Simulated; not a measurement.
# La2Sn2Cd2, a composed functional: a self-consistent calculation at fixed positions

Program: an electronic-structure code (development build), plane waves with its own PAW datasets. The cell is a known structure type with other elements put in, at an estimated volume, with no exact symmetry. It was generated, and needn't be a real material.

## Input

Lengths are in Å, energies in eV and positions fractional. Keys for the starting density, mixing and convergence are left out.

```yaml
crystal:
  lattice:
    - [-0.0038742, 4.55486048, 0.0047048]
    - [4.55686482, -0.0038742, -0.00244733]
    - [2.28068, 2.2674486, -7.78677909]
  atoms:
    - { symbol: La, position: [0.95395, 0.919975, 0.042175] }
    - { symbol: La, position: [0.744909, 0.281334, 0.478579] }
    - { symbol: Sn, position: [0.418386, 0.348535, 0.205431] }
    - { symbol: Sn, position: [0.146946, 0.672499, 0.676351] }
    - { symbol: Cd, position: [0.571548, 0.645642, 0.86227] }
    - { symbol: Cd, position: [0.332373, 0.789094, 0.339684] }
kpoints:
  mp_grid: { grid: [4, 4, 3], shift: [0.0, 0.5, 0.0] }
magnetization:
  spin_polarized: false
scf:
  occupations: { method: fermi_dirac }
  lower_state_search: "off"
hamiltonian:
  pseudopotentials: { kind: paw }
  xc: { exchange: r2scan, correlation: pbe }
basis:
  ecutwfc: 500
```

## Result

- Free energy: -41142.4664 eV per cell, -6857.0777 eV per atom (its zero depends on the PAW datasets)
- Energy extrapolated to zero smearing: -41142.4157 eV per cell
- Valence electrons: 90
- k-points at the start of the run: 24
- Spin: not polarised

Electrons near each atom are the smooth valence density's integral over a sphere (radii in Å: La 1.40, Sn 1.40, Cd 1.40). The spheres may overlap, only waves up to 11 Å⁻¹ are summed, and the values aren't ionic charges.

| Atom | Electrons |
|---|---|
| La 1 | 8.19 |
| La 2 | 8.20 |
| Sn 3 | 12.66 |
| Sn 4 | 12.41 |
| Cd 5 | 18.95 |
| Cd 6 | 19.20 |

Long-wave Fourier components of the smooth valence density, as its integral over the cell times exp(-iG·r), in electrons:

| h k l | d, Å | Re | Im |
|---|---|---|---|
| 0 0 1 | 7.788 | -0.29 | -6.05 |
| 0 1 1 | 4.375 | -14.5 | -8.08 |
| 1 0 0 | 4.374 | -19.6 | -12.4 |
| 0 1 0 | 4.372 | -12.7 | 26.3 |
| 1 0 1 | 4.369 | -17.9 | 18.5 |
| 0 0 2 | 3.894 | -13.3 | 14.9 |
| 1 0 -1 | 3.428 | 7.51 | 1.99 |
| 0 1 2 | 3.427 | -9.71 | -10.7 |
| 0 1 -1 | 3.423 | 8.97 | 10.7 |
| 1 0 2 | 3.421 | 8.78 | -3.67 |
| 1 -1 0 | 3.224 | -1.64 | 3.12 |
| 1 1 1 | 3.219 | -2.02 | -6.57 |
| 1 -1 -1 | 2.981 | 31.7 | -3.61 |
| 1 -1 1 | 2.977 | 23.6 | 6.95 |

This state isn't known to be the ground state.
